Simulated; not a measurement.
# KI2La, r2SCAN: a self-consistent calculation at fixed positions

Program: an electronic-structure code (development build), plane waves with its own PAW datasets. The cell is a known structure type with other elements put in, then strained and with its atoms displaced. It was generated, and needn't be a real material.

## Input

Lengths are in Å, energies in eV and positions fractional. Keys for the starting density, mixing and convergence are left out.

```yaml
crystal:
  lattice:
    - [2.40708, 4.35276, -0.017769]
    - [-2.396945, 4.346909, -0.022767]
    - [-2.391609, 1.406205, 8.735515]
  atoms:
    - { symbol: K, position: [0.520026, 0.977551, 0.507601] }
    - { symbol: I, position: [0.255628, 0.488691, 0.785948] }
    - { symbol: I, position: [0.71734, 0.545303, 0.221515] }
    - { symbol: La, position: [0.983149, 0.996959, 0.99719] }
kpoints:
  mp_grid: { grid: [4, 5, 2], shift: [0.5, 0.5, 0.5] }
magnetization:
  spin_polarized: false
scf:
  occupations: { method: fermi_dirac }
  lower_state_search: "off"
hamiltonian:
  pseudopotentials: { kind: paw }
  xc: r2scan
basis:
  ecutwfc: 500
```

## Result

- Free energy: -22867.9229 eV per cell, -5716.9807 eV per atom (its zero depends on the PAW datasets)
- Energy extrapolated to zero smearing: -22867.8586 eV per cell
- Valence electrons: 54
- k-points at the start of the run: 20
- Spin: not polarised

Electrons near each atom are the smooth valence density's integral over a sphere (radii in Å: K 1.40, I 1.40, La 1.40). The spheres may overlap, only waves up to 11 Å⁻¹ are summed, and the values aren't ionic charges.

| Atom | Electrons |
|---|---|
| K 1 | 7.79 |
| I 2 | 15.12 |
| I 3 | 15.11 |
| La 4 | 8.18 |

Long-wave Fourier components of the smooth valence density, as its integral over the cell times exp(-iG·r), in electrons:

| h k l | d, Å | Re | Im |
|---|---|---|---|
| 0 0 1 | 8.745 | 7.79 | 0.41 |
| 0 0 2 | 4.372 | -11.1 | 0.75 |
| 1 1 0 | 4.298 | -1.62 | 0.71 |
| 1 0 0 | 4.155 | -3.24 | 1.20 |
| 0 1 1 | 4.144 | -0.80 | -0.26 |
| 1 1 1 | 4.117 | -12.7 | 1.81 |
| 1 0 -1 | 4.011 | -12.7 | -2.66 |
| 0 1 0 | 4.008 | -12.4 | 3.62 |
| 1 1 -1 | 3.641 | 33.7 | 0.97 |
| 1 0 1 | 3.538 | 32.3 | 0.98 |
| 0 1 2 | 3.527 | 32.8 | -2.86 |
| 1 1 2 | 3.333 | -8.27 | 1.72 |
| 0 1 -1 | 3.289 | -8.76 | -0.33 |
| 1 0 -2 | 3.288 | -6.86 | -0.30 |

This state isn't known to be the ground state.
